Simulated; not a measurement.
# Li2S2O6F2, a composed functional: a self-consistent calculation at fixed positions

Program: an electronic-structure code (development build), plane waves with its own PAW datasets. The cell is strained, with displaced atoms. It was generated, and needn't be a real material.

## Input

Lengths are in Å, energies in eV and positions fractional. Keys for the starting density, mixing and convergence are left out.

```yaml
crystal:
  lattice:
    - [4.280209, 3.838294, 0.065297]
    - [4.392256, -3.963869, -0.01235]
    - [-0.030875, -0.050745, -5.222477]
  atoms:
    - { symbol: Li, position: [0.200747, 0.806194, 0.996341] }
    - { symbol: Li, position: [0.786457, 0.17787, 0.009558] }
    - { symbol: S, position: [0.28493, 0.298918, 0.708963] }
    - { symbol: S, position: [0.704822, 0.735329, 0.285265] }
    - { symbol: O, position: [0.528391, 0.231296, 0.764312] }
    - { symbol: O, position: [0.806371, 0.455683, 0.23614] }
    - { symbol: O, position: [0.464747, 0.792726, 0.227506] }
    - { symbol: O, position: [0.230507, 0.535889, 0.797783] }
    - { symbol: F, position: [0.284047, 0.263341, 0.405696] }
    - { symbol: F, position: [0.72404, 0.70859, 0.581525] }
    - { symbol: O, position: [0.127436, 0.125624, 0.825045] }
    - { symbol: O, position: [0.903073, 0.874019, 0.185049] }
kpoints:
  mp_grid: { grid: [3, 3, 4], shift: [0.5, 0.5, 0.0] }
magnetization:
  spin_polarized: false
scf:
  occupations: { method: fermi_dirac, width: 0.021 }
  lower_state_search: "off"
hamiltonian:
  pseudopotentials: { kind: paw }
  xc: { exchange: r2scan, correlation: pbesol }
basis:
  ecutwfc: 500
```

## Result

- Free energy: -7268.2857 eV per cell, -605.6905 eV per atom (its zero depends on the PAW datasets)
- Energy extrapolated to zero smearing: -7268.2857 eV per cell
- Valence electrons: 68
- k-points at the start of the run: 19
- Spin: not polarised

Electrons near each atom are the smooth valence density's integral over a sphere (radii in Å: Li 1.40, S 1.32, O 0.95, F 0.96). The spheres may overlap, only waves up to 11 Å⁻¹ are summed, and the values aren't ionic charges.

| Atom | Electrons |
|---|---|
| Li 1 | 3.33 |
| Li 2 | 3.04 |
| S 3 | 9.34 |
| S 4 | 8.81 |
| O 5 | 6.04 |
| O 6 | 5.66 |
| O 7 | 6.03 |
| O 8 | 5.94 |
| F 9 | 6.81 |
| F 10 | 6.85 |
| O 11 | 5.84 |
| O 12 | 5.82 |

Long-wave Fourier components of the smooth valence density, as its integral over the cell times exp(-iG·r), in electrons:

| h k l | d, Å | Re | Im |
|---|---|---|---|
| 0 1 0 | 5.883 | -3.07 | -0.53 |
| 1 0 0 | 5.716 | -3.10 | -1.25 |
| 0 0 1 | 5.221 | -0.10 | -0.87 |
| 1 1 0 | 4.335 | -12.5 | -0.02 |
| 0 1 1 | 3.918 | 18.7 | -1.44 |
| 1 0 -1 | 3.900 | -7.70 | -0.22 |
| 1 -1 0 | 3.899 | 16.3 | -1.33 |
| 0 1 -1 | 3.893 | -8.61 | 2.01 |
| 1 0 1 | 3.812 | 19.0 | -3.36 |
| 1 1 -1 | 3.356 | 24.5 | 0.16 |
| 1 1 1 | 3.315 | 3.78 | 2.48 |
| 1 -1 -1 | 3.155 | -10.6 | 0.10 |
| 1 -1 1 | 3.095 | -10.4 | 3.37 |
| 0 2 0 | 2.942 | -16.5 | 0.42 |

This state isn't known to be the ground state.
